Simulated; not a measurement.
# SnTiPt, PBE: a self-consistent calculation at fixed positions

Program: an electronic-structure code (development build), plane waves with its own PAW datasets. The cell is strained, with displaced atoms. It was generated, and needn't be a real material.

## Input

Lengths are in Å, energies in eV and positions fractional. Keys for the starting density, mixing and convergence are left out.

```yaml
crystal:
  lattice:
    - [0.020243, 3.155063, 3.082626]
    - [3.090824, 0.068582, 3.034287]
    - [3.037268, 3.053167, 0.122139]
  atoms:
    - { symbol: Sn, position: [0.492124, 0.514914, 0.487924] }
    - { symbol: Ti, position: [0.000708, 0.977607, 0.013595] }
    - { symbol: Pt, position: [0.256924, 0.223492, 0.262395] }
kpoints:
  mp_grid: { grid: [5, 5, 5], shift: [0.0, 0.5, 0.5] }
magnetization:
  spin_polarized: false
scf:
  occupations: { method: fermi_dirac }
  lower_state_search: "off"
hamiltonian:
  pseudopotentials: { kind: paw }
  xc: pbe
basis:
  ecutwfc: 420
```

## Result

- Free energy: -21048.9774 eV per cell, -7016.3258 eV per atom (its zero depends on the PAW datasets)
- Energy extrapolated to zero smearing: -21048.9762 eV per cell
- Valence electrons: 44
- k-points at the start of the run: 63
- Spin: not polarised

Electrons near each atom are the smooth valence density's integral over a sphere (radii in Å: Sn 1.40, Ti 1.40, Pt 1.40). The spheres may overlap, only waves up to 11 Å⁻¹ are summed, and the values aren't ionic charges.

| Atom | Electrons |
|---|---|
| Sn 1 | 12.62 |
| Ti 2 | 10.97 |
| Pt 3 | 17.41 |

Long-wave Fourier components of the smooth valence density, as the integral over the cell of the density times exp(-iG·r), in electrons:

| h k l | d, Å | Re | Im |
|---|---|---|---|
| 1 1 1 | 3.591 | -1.69 | 12.7 |
| 1 0 0 | 3.558 | -1.65 | -13.0 |
| 0 1 0 | 3.484 | 0.93 | -10.1 |
| 0 0 1 | 3.402 | -2.00 | -13.4 |
| 1 0 1 | 3.066 | 4.61 | 1.72 |
| 0 1 1 | 3.053 | 4.65 | -0.71 |
| 1 1 0 | 2.993 | 4.56 | -0.71 |
| 2 1 1 | 2.205 | 18.7 | 0.74 |
| 1 -1 0 | 2.176 | 18.1 | -1.46 |
| 1 2 1 | 2.164 | 18.0 | 2.17 |
| 1 1 2 | 2.151 | 18.1 | 0.20 |
| 1 0 -1 | 2.111 | 17.6 | 0.51 |
| 0 1 -1 | 2.084 | 16.9 | 1.85 |
| 2 0 1 | 1.875 | 0.65 | 4.19 |

This state isn't known to be the ground state.
